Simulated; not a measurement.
# O3SiCrTb2, PBE: a self-consistent calculation at fixed positions

Program: an electronic-structure code (development build), plane waves with its own PAW datasets. The cell is a crystal's, with a point defect. It was generated, and needn't be a real material.

## Input

Lengths are in Å, energies in eV and positions fractional. Keys for the starting density, mixing and convergence are left out.

```yaml
crystal:
  lattice:
    - [-0.001012, 3.812096, 0.01259]
    - [4.827959, -1.907324, -0.004081]
    - [1.203898, -0.020519, -6.129663]
  atoms:
    - { symbol: O, position: [0.008313, 0.999598, 0.009108] }
    - { symbol: O, position: [0.345207, 0.626307, 0.825113] }
    - { symbol: O, position: [0.678821, 0.443871, 0.117336] }
    - { symbol: Si, position: [0.086717, 0.179289, 0.358715] }
    - { symbol: Cr, position: [0.917467, 0.85466, 0.660025] }
    - { symbol: Tb, position: [0.634625, 0.261705, 0.727977] }
    - { symbol: Tb, position: [0.369896, 0.75743, 0.266814] }
kpoints:
  mp_grid: { grid: [5, 4, 3], shift: [0.0, 0.5, 0.5] }
magnetization:
  spin_polarized: false
scf:
  occupations: { method: fermi_dirac }
  lower_state_search: "off"
hamiltonian:
  pseudopotentials: { kind: paw }
  xc: pbe
basis:
  ecutwfc: 420
```

## Result

- Free energy: -25591.8814 eV per cell, -3655.9831 eV per atom (its zero depends on the PAW datasets)
- Energy extrapolated to zero smearing: -25591.1056 eV per cell
- Valence electrons: 74
- k-points at the start of the run: 30
- Spin: not polarised

Electrons near each atom are the smooth valence density's integral over a sphere (radii in Å: O 0.95, Si 1.40, Cr 1.40, Tb 1.40). The spheres may overlap, only waves up to 11 Å⁻¹ are summed, and the values aren't ionic charges.

| Atom | Electrons |
|---|---|
| O 1 | 5.48 |
| O 2 | 5.43 |
| O 3 | 5.38 |
| Si 4 | 3.34 |
| Cr 5 | 13.35 |
| Tb 6 | 16.84 |
| Tb 7 | 16.80 |

Long-wave Fourier components of the smooth valence density, as its integral over the cell times exp(-iG·r), in electrons:

| h k l | d, Å | Re | Im |
|---|---|---|---|
| 0 0 1 | 6.130 | -0.21 | 9.09 |
| 0 1 0 | 4.737 | 4.35 | 9.06 |
| 0 1 1 | 4.155 | 10.6 | 0.39 |
| 1 0 0 | 3.537 | -7.07 | 4.68 |
| 1 -1 0 | 3.536 | -3.63 | -4.31 |
| 0 1 -1 | 3.442 | -17.4 | -5.75 |
| 1 -1 -1 | 3.171 | -11.7 | -5.89 |
| 1 0 1 | 3.155 | -17.3 | 3.95 |
| 0 0 2 | 3.065 | -24.5 | -9.61 |
| 1 0 -1 | 2.980 | 14.1 | -6.64 |
| 1 -1 1 | 2.964 | 13.3 | 6.43 |
| 0 1 2 | 2.834 | 1.54 | -8.23 |
| 1 1 0 | 2.433 | 25.6 | 4.33 |
| 1 -2 0 | 2.431 | 23.2 | -4.58 |

This state isn't known to be the ground state.
